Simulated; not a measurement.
# Se, a composed functional: a self-consistent calculation at fixed positions

Program: an electronic-structure code (development build), plane waves with its own PAW datasets. The system is an isolated atom, molecule or cluster in a periodic box.

## Input

Lengths are in Å, energies in eV and positions fractional. Keys for the starting density, mixing and convergence are left out.

```yaml
crystal:
  lattice:
    - [8.413083, 0.0, 0.0]
    - [0.0, 11.108519, 0.0]
    - [0.0, 0.0, 10.878935]
  atoms:
    - { symbol: Se, position: [0.661585, 0.319674, 0.988012] }
kpoints:
  mp_grid: { grid: [1, 1, 1], shift: [0.0, 0.0, 0.0] }
magnetization:
  spin_polarized: false
scf:
  occupations: { method: gaussian, width: 0.0105 }
  lower_state_search: "off"
hamiltonian:
  pseudopotentials: { kind: paw }
  xc: { exchange: r2scan, correlation: pbesol }
basis:
  ecutwfc: 500
```

## Result

- Free energy: -5479.9820 eV per cell, -5479.9820 eV per atom (its zero depends on the PAW datasets)
- Energy extrapolated to zero smearing: -5479.9739 eV per cell
- Valence electrons: 16
- k-points at the start of the run: 1
- Spin: not polarised

Electrons near each atom are the smooth valence density's integral over a sphere (radii in Å: Se 1.40). The spheres may overlap, only waves up to 11 Å⁻¹ are summed, and the values aren't ionic charges.

| Atom | Electrons |
|---|---|
| Se 1 | 14.48 |

Long-wave Fourier components of the smooth valence density, as its integral over the cell times exp(-iG·r), in electrons:

| h k l | d, Å | Re | Im |
|---|---|---|---|
| 0 1 0 | 11.108 | -6.55 | -14.0 |
| 0 0 1 | 10.879 | 15.4 | 1.16 |
| 1 0 0 | 8.413 | -7.94 | 12.8 |
| 0 1 1 | 7.772 | -5.29 | -13.9 |
| 0 1 -1 | 7.772 | -7.32 | -13.0 |
| 1 1 0 | 6.707 | 14.5 | 1.71 |
| 1 -1 0 | 6.707 | -7.95 | -12.2 |
| 1 0 1 | 6.655 | -8.58 | 11.7 |
| 1 0 -1 | 6.655 | -6.72 | 12.9 |
| 1 1 1 | 5.709 | 13.8 | 2.70 |
| 1 1 -1 | 5.709 | 14.1 | 0.60 |
| 1 -1 1 | 5.709 | -6.78 | -12.4 |
| 1 -1 -1 | 5.709 | -8.56 | -11.2 |
| 0 2 0 | 5.554 | -8.97 | 10.7 |

This state isn't known to be the ground state.
